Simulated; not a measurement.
# Se4Y4, PBE: a self-consistent calculation at fixed positions

Program: an electronic-structure code (development build), plane waves with its own PAW datasets. The cell is strained, with displaced atoms. It was generated, and needn't be a real material.

## Input

Lengths are in Å, energies in eV and positions fractional. Keys for the starting density, mixing and convergence are left out.

```yaml
crystal:
  lattice:
    - [-2.631105, 2.713815, 5.504909]
    - [2.795093, -2.738569, 5.599279]
    - [2.841004, 2.854098, 0.034809]
  atoms:
    - { symbol: Se, position: [0.976828, 0.99963, 0.998663] }
    - { symbol: Se, position: [0.00424, 0.500501, 0.470024] }
    - { symbol: Se, position: [0.496791, 0.99866, 0.482806] }
    - { symbol: Se, position: [0.48363, 0.507807, 0.998032] }
    - { symbol: "Y", position: [0.260039, 0.253144, 0.019231] }
    - { symbol: "Y", position: [0.235463, 0.736067, 0.490251] }
    - { symbol: "Y", position: [0.770991, 0.212577, 0.493854] }
    - { symbol: "Y", position: [0.74599, 0.754453, 0.01062] }
kpoints:
  mp_grid: { grid: [3, 3, 5], shift: [0.5, 0.5, 0.0] }
magnetization:
  spin_polarized: false
scf:
  occupations: { method: fermi_dirac }
  lower_state_search: "off"
hamiltonian:
  pseudopotentials: { kind: paw }
  xc: pbe
basis:
  ecutwfc: 420
```

## Result

- Free energy: -37283.6689 eV per cell, -4660.4586 eV per atom (its zero depends on the PAW datasets)
- Energy extrapolated to zero smearing: -37283.6245 eV per cell
- Valence electrons: 108
- k-points at the start of the run: 23
- Spin: not polarised

Electrons near each atom are the smooth valence density's integral over a sphere (radii in Å: Se 1.40, Y 1.40). The spheres may overlap, only waves up to 11 Å⁻¹ are summed, and the values aren't ionic charges.

| Atom | Electrons |
|---|---|
| Se 1 | 15.44 |
| Se 2 | 15.37 |
| Se 3 | 15.36 |
| Se 4 | 15.32 |
| Y 5 | 9.09 |
| Y 6 | 9.10 |
| Y 7 | 9.13 |
| Y 8 | 9.10 |

Long-wave Fourier components of the smooth valence density, as its integral over the cell times exp(-iG·r), in electrons:

| h k l | d, Å | Re | Im |
|---|---|---|---|
| 0 1 0 | 6.395 | 1.43 | 1.14 |
| 1 0 0 | 6.251 | 1.14 | -0.09 |
| 1 1 0 | 5.550 | -0.29 | 6.04 |
| 0 0 1 | 4.027 | 0.24 | -5.56 |
| 1 -1 0 | 3.845 | 0.18 | 6.34 |
| 0 1 1 | 3.417 | -1.17 | 1.24 |
| 1 0 1 | 3.407 | -2.41 | 0.12 |
| 0 1 -1 | 3.398 | -0.81 | -0.51 |
| 1 2 0 | 3.366 | 0.71 | 0.98 |
| 1 0 -1 | 3.364 | -1.27 | 2.10 |
| 2 1 0 | 3.303 | 2.39 | 2.92 |
| 1 1 1 | 3.287 | 22.9 | 5.37 |
| 1 1 -1 | 3.232 | 22.5 | -2.98 |
| 0 2 0 | 3.197 | 23.5 | -4.00 |

This state isn't known to be the ground state.
